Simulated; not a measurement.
# Sr4O4, a composed functional: a self-consistent calculation at fixed positions

Program: an electronic-structure code (development build), plane waves with its own PAW datasets. The cell is disordered. It was generated, and needn't be a real material.

## Input

Lengths are in Å, energies in eV and positions fractional. Keys for the starting density, mixing and convergence are left out.

```yaml
crystal:
  lattice:
    - [5.365025, -0.06936, -0.113858]
    - [0.318904, 4.425882, 0.417599]
    - [0.00011, -0.099387, 5.759556]
  atoms:
    - { symbol: Sr, position: [0.027684, 0.533638, 0.706462] }
    - { symbol: Sr, position: [0.680567, 0.078319, 0.485663] }
    - { symbol: Sr, position: [0.488707, 0.81137, 0.968567] }
    - { symbol: Sr, position: [0.177904, 0.305994, 0.222224] }
    - { symbol: O, position: [0.0711, 0.030687, 0.894375] }
    - { symbol: O, position: [0.903938, 0.886616, 0.11044] }
    - { symbol: O, position: [0.150887, 0.034031, 0.596788] }
    - { symbol: O, position: [0.738865, 0.373754, 0.12541] }
kpoints:
  mp_grid: { grid: [4, 4, 3], shift: [0.0, 0.5, 0.0] }
magnetization:
  spin_polarized: false
scf:
  occupations: { method: fermi_dirac }
  lower_state_search: "off"
hamiltonian:
  pseudopotentials: { kind: paw }
  xc: { exchange: { rpw86: 0.66, rpbe: 0.34 }, correlation: lda }
basis:
  ecutwfc: 420
```

## Result

- Free energy: -16772.9154 eV per cell, -2096.6144 eV per atom (its zero depends on the PAW datasets)
- Energy extrapolated to zero smearing: -16772.8904 eV per cell
- Valence electrons: 64
- k-points at the start of the run: 24
- Spin: not polarised

Electrons near each atom are the smooth valence density's integral over a sphere (radii in Å: Sr 1.40, O 0.95). The spheres may overlap, only waves up to 11 Å⁻¹ are summed, and the values aren't ionic charges.

| Atom | Electrons |
|---|---|
| Sr 1 | 8.27 |
| Sr 2 | 8.20 |
| Sr 3 | 8.27 |
| Sr 4 | 8.29 |
| O 5 | 5.67 |
| O 6 | 5.61 |
| O 7 | 5.71 |
| O 8 | 5.64 |

Long-wave Fourier components of the smooth valence density, as its integral over the cell times exp(-iG·r), in electrons:

| h k l | d, Å | Re | Im |
|---|---|---|---|
| 0 0 1 | 5.742 | 7.20 | -0.33 |
| 1 0 0 | 5.356 | 12.4 | 0.21 |
| 0 1 0 | 4.436 | 10.1 | -4.30 |
| 1 0 -1 | 3.967 | -6.02 | -3.04 |
| 1 0 1 | 3.868 | 5.36 | 5.39 |
| 0 1 1 | 3.651 | -8.61 | 8.97 |
| 1 1 0 | 3.519 | -0.91 | -4.48 |
| 0 1 -1 | 3.385 | 5.05 | 3.81 |
| 1 -1 0 | 3.322 | 1.85 | 2.60 |
| 1 1 1 | 3.063 | 7.22 | -6.93 |
| 1 -1 -1 | 2.973 | 2.68 | 4.48 |
| 1 1 -1 | 2.942 | -0.78 | -6.86 |
| 0 0 2 | 2.871 | 3.88 | -10.2 |
| 1 -1 1 | 2.788 | 7.13 | -2.77 |

This state isn't known to be the ground state.
